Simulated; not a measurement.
# V2Cl6, PBE: a self-consistent calculation at fixed positions

Program: an electronic-structure code (development build), plane waves with its own PAW datasets. The cell matches entry 1536707 of the Crystallography Open Database, at 1.032 times its volume per atom.

## Input

Lengths are in Å, energies in eV and positions fractional. Keys for the starting density, mixing and convergence are left out.

```yaml
crystal:
  lattice:
    - [3.037373, 5.26088, 0.0]
    - [-3.037373, 5.26088, 0.0]
    - [-3.037373, 1.753623, 5.840325]
  atoms:
    - { symbol: V, position: [0.3333, 0.3334, 0.9999] }
    - { symbol: V, position: [0.6667, 0.6666, 0.0001] }
    - { symbol: Cl, position: [0.078, 0.1773, 0.234] }
    - { symbol: Cl, position: [0.7447, 0.844, 0.234] }
    - { symbol: Cl, position: [0.4113, 0.5107, 0.234] }
    - { symbol: Cl, position: [0.922, 0.8227, 0.766] }
    - { symbol: Cl, position: [0.2553, 0.156, 0.766] }
    - { symbol: Cl, position: [0.5887, 0.4893, 0.766] }
kpoints:
  mp_grid: { grid: [4, 4, 3], shift: [0.0, 0.5, 0.5] }
magnetization:
  spin_polarized: false
scf:
  occupations: { method: fermi_dirac }
  lower_state_search: "off"
hamiltonian:
  pseudopotentials: { kind: paw }
  xc: pbe
basis:
  ecutwfc: 420
```

## Result

- Free energy: -12310.3106 eV per cell, -1538.7888 eV per atom (its zero depends on the PAW datasets)
- Energy extrapolated to zero smearing: -12310.0891 eV per cell
- Valence electrons: 68
- k-points at the start of the run: 24
- Spin: not polarised

Electrons near each atom are the smooth valence density's integral over a sphere (radii in Å: V 1.40, Cl 1.28). The spheres may overlap, only waves up to 11 Å⁻¹ are summed, and the values aren't ionic charges.

| Atom | Electrons |
|---|---|
| V 1 | 11.96 |
| V 2 | 11.96 |
| Cl 3 | 6.20 |
| Cl 4 | 6.20 |
| Cl 5 | 6.20 |
| Cl 6 | 6.20 |
| Cl 7 | 6.20 |
| Cl 8 | 6.20 |

Long-wave Fourier components of the smooth valence density, as its integral over the cell times exp(-iG·r), in electrons:

| h k l | d, Å | Re | Im |
|---|---|---|---|
| 0 0 1 | 5.840 | 25.8 | 0.00 |
| 0 1 1 | 5.039 | -10.6 | 0.00 |
| 1 0 0 | 5.039 | -10.6 | 0.00 |
| 1 1 0 | 5.039 | -10.6 | 0.00 |
| 0 1 0 | 4.510 | -10.2 | 0.00 |
| 1 0 -1 | 4.510 | -10.2 | 0.00 |
| 1 1 1 | 4.510 | -10.2 | 0.00 |
| 0 1 2 | 3.366 | -8.76 | 0.00 |
| 1 0 1 | 3.366 | -8.76 | 0.00 |
| 1 1 -1 | 3.366 | -8.76 | 0.00 |
| 1 2 1 | 3.037 | 6.00 | 0.00 |
| 1 -1 -1 | 3.037 | 6.00 | 0.00 |
| 2 1 0 | 3.037 | 6.00 | 0.00 |
| 0 0 2 | 2.920 | -3.43 | 0.00 |

This state isn't known to be the ground state.
